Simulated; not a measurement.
# K2F6RhNa, r2SCAN: a self-consistent calculation at fixed positions

Program: an electronic-structure code (development build), plane waves with its own PAW datasets. The cell is strained, with displaced atoms. It was generated, and needn't be a real material.

## Input

Lengths are in Å, energies in eV and positions fractional. Keys for the starting density, mixing and convergence are left out.

```yaml
crystal:
  lattice:
    - [-0.042312, 4.191019, 4.098199]
    - [4.171512, -0.030082, 4.085969]
    - [4.135298, 4.142575, 0.006131]
  atoms:
    - { symbol: K, position: [0.22153, 0.2622, 0.233122] }
    - { symbol: K, position: [0.725226, 0.78517, 0.730942] }
    - { symbol: F, position: [0.769587, 0.258907, 0.245275] }
    - { symbol: F, position: [0.248525, 0.756439, 0.238645] }
    - { symbol: F, position: [0.188812, 0.766362, 0.775588] }
    - { symbol: F, position: [0.782994, 0.211811, 0.769122] }
    - { symbol: F, position: [0.224988, 0.229598, 0.756293] }
    - { symbol: F, position: [0.770636, 0.797936, 0.209314] }
    - { symbol: Rh, position: [0.997367, 0.03837, 0.014705] }
    - { symbol: Na, position: [0.520601, 0.511115, 0.457535] }
kpoints:
  mp_grid: { grid: [4, 4, 4], shift: [0.0, 0.0, 0.0] }
magnetization:
  spin_polarized: false
scf:
  occupations: { method: fermi_dirac }
  lower_state_search: "off"
hamiltonian:
  pseudopotentials: { kind: paw }
  xc: r2scan
basis:
  ecutwfc: 500
```

## Result

- Free energy: -15854.3558 eV per cell, -1585.4356 eV per atom (its zero depends on the PAW datasets)
- Energy extrapolated to zero smearing: -15854.3558 eV per cell
- Valence electrons: 86
- k-points at the start of the run: 36
- Spin: not polarised

Electrons near each atom are the smooth valence density's integral over a sphere (radii in Å: K 1.40, F 0.96, Rh 1.40, Na 1.40). The spheres may overlap, only waves up to 11 Å⁻¹ are summed, and the values aren't ionic charges.

| Atom | Electrons |
|---|---|
| K 1 | 7.83 |
| K 2 | 7.82 |
| F 3 | 6.81 |
| F 4 | 6.75 |
| F 5 | 6.70 |
| F 6 | 6.75 |
| F 7 | 6.89 |
| F 8 | 6.78 |
| Rh 9 | 17.27 |
| Na 10 | 8.72 |

Long-wave Fourier components of the smooth valence density, as its integral over the cell times exp(-iG·r), in electrons:

| h k l | d, Å | Re | Im |
|---|---|---|---|
| 1 0 0 | 4.829 | 12.7 | 1.53 |
| 0 1 0 | 4.809 | 11.4 | -2.83 |
| 1 1 1 | 4.764 | 5.98 | -4.70 |
| 0 0 1 | 4.755 | 10.4 | -3.21 |
| 1 0 1 | 4.181 | 20.6 | 0.35 |
| 0 1 1 | 4.174 | 19.4 | 0.68 |
| 1 1 0 | 4.089 | 20.1 | -3.04 |
| 1 -1 0 | 2.982 | 16.4 | 6.42 |
| 2 1 1 | 2.930 | 15.0 | 1.42 |
| 1 1 2 | 2.927 | 14.4 | 3.34 |
| 1 0 -1 | 2.923 | 16.6 | -2.70 |
| 1 2 1 | 2.919 | 15.2 | -3.32 |
| 0 1 -1 | 2.917 | 16.2 | -5.73 |
| 2 0 1 | 2.532 | 5.00 | 0.99 |

This state isn't known to be the ground state.
